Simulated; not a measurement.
# Ni2O2, PBE +U: a self-consistent calculation at fixed positions

Program: an electronic-structure code (development build), plane waves with its own PAW datasets. The cell is a known structure type with other elements put in, at an estimated volume. It was generated, and needn't be a real material.

## Input

Lengths are in Å, energies in eV and positions fractional. Keys for the starting density, mixing and convergence are left out.

```yaml
crystal:
  lattice:
    - [2.781972, 0.0, 0.0]
    - [-1.390986, 2.409261, 0.0]
    - [0.0, 0.0, 4.337439]
  atoms:
    - { symbol: Ni, position: [0.0, 0.0, 0.0], spin: 2, spin_axis: [-0.85343, 0.31155, -0.41784] }
    - { symbol: Ni, position: [0.0, 0.0, 0.5], spin: 2, spin_axis: [-0.68116, 0.62455, 0.38204] }
    - { symbol: O, position: [0.3333, 0.6667, 0.25] }
    - { symbol: O, position: [0.6666, 0.3333, 0.75] }
kpoints:
  mp_grid: { grid: [7, 7, 4], shift: [0.0, 0.0, 0.5] }
magnetization:
  noncollinear: true
  spin_orbit: false
scf:
  occupations: { method: fermi_dirac }
hamiltonian:
  pseudopotentials: { kind: paw }
  xc: pbe
  hubbard:
    projectors: all-electron-ortho-atomic
    sites: [{ species: Ni, l: d, u: 3.89, j: 0.69 }]
basis:
  ecutwfc: 420
```

## Result

- Free energy: -12808.2142 eV per cell, -3202.0536 eV per atom (its zero depends on the PAW datasets)
- Energy extrapolated to zero smearing: -12808.2142 eV per cell
- Valence electrons: 48
- k-points at the start of the run: 196
- Spin: spinor wavefunctions
- Total spin moment of the cell: about (0.0, 0.0, 0.0) μB

Electrons near each atom are the smooth valence density's integral over a sphere (radii in Å: Ni 1.38, O 0.95). The spheres may overlap, only waves up to 11 Å⁻¹ are summed, and the values aren't ionic charges. The spin moments are the program's own, under a smooth weight round each atom that overlaps its neighbours', so an atom can show some of a neighbour's spin and they needn't add up to the total.

| Atom | Electrons | Spin moment (x, y, z), μB |
|---|---|---|
| Ni 1 | 19.03 | -0.28, -0.51, -1.30 |
| Ni 2 | 19.03 | 0.28, 0.51, 1.30 |
| O 3 | 5.92 | 0.00, 0.00, 0.00 |
| O 4 | 5.92 | 0.00, 0.00, 0.00 |

Eigenvalues of the Hubbard occupation matrices (spin and orbital together):

- Ni 1 3d: 0.25 0.25 0.99 0.99 0.99 0.99 0.99 0.99 0.99 0.99
- Ni 2 3d: 0.25 0.25 0.99 0.99 0.99 0.99 0.99 0.99 0.99 0.99

Long-wave Fourier components of the smooth valence density, as its integral over the cell times exp(-iG·r), in electrons:

| h k l | d, Å | Re | Im |
|---|---|---|---|
| 0 1 0 | 2.409 | 20.3 | 0.00 |
| 1 0 0 | 2.409 | 20.3 | 0.00 |
| 1 -1 0 | 2.409 | 20.3 | 0.00 |
| 0 0 2 | 2.169 | 15.6 | 0.00 |
| 0 1 1 | 2.106 | 5.64 | 0.00 |
| 0 1 -1 | 2.106 | -5.64 | 0.00 |
| 1 0 1 | 2.106 | -5.64 | 0.00 |
| 1 0 -1 | 2.106 | 5.64 | 0.00 |
| 1 -1 1 | 2.106 | 5.64 | 0.00 |
| 1 -1 -1 | 2.106 | -5.64 | 0.00 |
| 0 1 2 | 1.612 | 19.2 | 0.00 |
| 0 1 -2 | 1.612 | 19.2 | 0.00 |
| 1 0 2 | 1.612 | 19.2 | 0.00 |
| 1 0 -2 | 1.612 | 19.2 | 0.00 |

This state isn't known to be the ground state.
